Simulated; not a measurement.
# Bi2Cd2Br2Se4, r2SCAN with spin-orbit coupling: a self-consistent calculation at fixed positions

Program: an electronic-structure code (development build), plane waves with its own PAW datasets. The cell is a known structure type with other elements put in, then strained and with its atoms displaced. It was generated, and needn't be a real material.

## Input

Lengths are in Å, energies in eV and positions fractional. Keys for the starting density, mixing and convergence are left out.

```yaml
crystal:
  lattice:
    - [-0.018623, 4.027606, 0.001552]
    - [6.646586, -2.043921, 0.003994]
    - [0.17603, -0.004536, -9.76006]
  atoms:
    - { symbol: Bi, position: [0.306813, 0.567219, 0.311226] }
    - { symbol: Bi, position: [0.628461, 0.441223, 0.67725] }
    - { symbol: Cd, position: [0.001621, 0.057002, 0.476902] }
    - { symbol: Cd, position: [0.006205, 0.019429, 0.971137] }
    - { symbol: Br, position: [0.632903, 0.24775, 0.054858] }
    - { symbol: Br, position: [0.342423, 0.722201, 0.917843] }
    - { symbol: Se, position: [0.922817, 0.821987, 0.267983] }
    - { symbol: Se, position: [0.07907, 0.092065, 0.763136] }
    - { symbol: Se, position: [0.299798, 0.741779, 0.548416] }
    - { symbol: Se, position: [0.66925, 0.303277, 0.457735] }
kpoints:
  mp_grid: { grid: [5, 3, 2], shift: [0.0, 0.5, 0.5] }
magnetization:
  noncollinear: true
  spin_orbit: true
scf:
  occupations: { method: fermi_dirac }
hamiltonian:
  pseudopotentials: { kind: paw_fr }
  xc: r2scan
basis:
  ecutwfc: 500
```

## Result

- Free energy: -68755.1677 eV per cell, -6875.5168 eV per atom (its zero depends on the PAW datasets)
- Energy extrapolated to zero smearing: -68755.1668 eV per cell
- Valence electrons: 148
- k-points at the start of the run: 15
- Spin: spinor wavefunctions, with every site's spin moment under 0.01 μB

Electrons near each atom are the smooth valence density's integral over a sphere (radii in Å: Bi 1.40, Cd 1.40, Br 1.40, Se 1.40). The spheres may overlap, only waves up to 11 Å⁻¹ are summed, and the values aren't ionic charges.

| Atom | Electrons |
|---|---|
| Bi 1 | 12.85 |
| Bi 2 | 12.81 |
| Cd 3 | 18.77 |
| Cd 4 | 19.06 |
| Br 5 | 6.14 |
| Br 6 | 6.09 |
| Se 7 | 15.13 |
| Se 8 | 15.46 |
| Se 9 | 15.02 |
| Se 10 | 15.37 |

Long-wave Fourier components of the smooth valence density, as its integral over the cell times exp(-iG·r), in electrons:

| h k l | d, Å | Re | Im |
|---|---|---|---|
| 0 0 1 | 9.760 | -29.5 | 1.99 |
| 0 1 0 | 6.636 | 23.6 | -2.04 |
| 0 1 1 | 5.532 | 30.5 | 7.95 |
| 0 1 -1 | 5.444 | -1.51 | -6.16 |
| 0 0 2 | 4.880 | 19.5 | 15.3 |
| 0 1 2 | 3.964 | 22.3 | -1.72 |
| 0 1 -2 | 3.899 | 17.9 | -24.0 |
| 1 -1 0 | 3.864 | 29.3 | -3.86 |
| 1 0 0 | 3.844 | 27.6 | -4.31 |
| 1 -1 -1 | 3.600 | 9.80 | -3.18 |
| 1 -1 1 | 3.585 | 15.5 | 6.95 |
| 1 0 1 | 3.582 | 14.6 | -2.58 |
| 1 0 -1 | 3.572 | 2.43 | 1.36 |
| 0 2 0 | 3.318 | 7.01 | -10.4 |

This state isn't known to be the ground state.
